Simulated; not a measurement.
# Ag4I4, PBE: a self-consistent calculation at fixed positions

Program: an electronic-structure code (development build), plane waves with its own PAW datasets. The cell is strained, with displaced atoms. It was generated, and needn't be a real material.

## Input

Lengths are in Å, energies in eV and positions fractional. Keys for the starting density, mixing and convergence are left out.

```yaml
crystal:
  lattice:
    - [4.632649, 0.04367, 0.019108]
    - [-2.278505, 3.9835, 0.050784]
    - [0.062459, 0.227734, 15.270281]
  atoms:
    - { symbol: Ag, position: [0.999298, 0.99088, 0.247334] }
    - { symbol: Ag, position: [0.962407, 0.992646, 0.751584] }
    - { symbol: Ag, position: [0.330578, 0.67187, 0.993819] }
    - { symbol: Ag, position: [0.637713, 0.343339, 0.497178] }
    - { symbol: I, position: [0.324027, 0.638736, 0.799942] }
    - { symbol: I, position: [0.679053, 0.30948, 0.313681] }
    - { symbol: I, position: [0.017162, 0.016692, 0.446987] }
    - { symbol: I, position: [0.003713, 0.99671, 0.945767] }
kpoints:
  mp_grid: { grid: [5, 5, 2], shift: [0.5, 0.5, 0.0] }
magnetization:
  spin_polarized: false
scf:
  occupations: { method: fermi_dirac }
  lower_state_search: "off"
hamiltonian:
  pseudopotentials: { kind: paw }
  xc: pbe
basis:
  ecutwfc: 420
```

## Result

- Free energy: -60412.3526 eV per cell, -7551.5441 eV per atom (its zero depends on the PAW datasets)
- Energy extrapolated to zero smearing: -60412.3525 eV per cell
- Valence electrons: 144
- k-points at the start of the run: 26
- Spin: not polarised

Electrons near each atom are the smooth valence density's integral over a sphere (radii in Å: Ag 1.40, I 1.40). The spheres may overlap, only waves up to 11 Å⁻¹ are summed, and the values aren't ionic charges.

| Atom | Electrons |
|---|---|
| Ag 1 | 17.94 |
| Ag 2 | 18.01 |
| Ag 3 | 18.01 |
| Ag 4 | 18.04 |
| I 5 | 15.18 |
| I 6 | 15.16 |
| I 7 | 15.17 |
| I 8 | 15.17 |

Long-wave Fourier components of the smooth valence density, as its integral over the cell times exp(-iG·r), in electrons:

| h k l | d, Å | Re | Im |
|---|---|---|---|
| 0 0 1 | 15.265 | -0.91 | 1.01 |
| 0 0 2 | 7.632 | 0.83 | 41.3 |
| 0 0 3 | 5.088 | 0.07 | -1.93 |
| 1 0 0 | 4.042 | 26.4 | 0.34 |
| 0 1 0 | 4.003 | 26.7 | -0.80 |
| 1 -1 0 | 3.977 | 28.6 | 1.97 |
| 1 0 1 | 3.929 | 20.9 | -31.5 |
| 0 1 1 | 3.901 | -19.5 | 30.6 |
| 1 0 -1 | 3.887 | -14.3 | -29.8 |
| 1 -1 -1 | 3.857 | 21.1 | 30.1 |
| 0 1 -1 | 3.844 | 21.2 | 37.1 |
| 1 -1 1 | 3.841 | -24.7 | 35.4 |
| 0 0 4 | 3.816 | 67.0 | 3.65 |
| 1 0 2 | 3.605 | -18.0 | 1.71 |

This state isn't known to be the ground state.
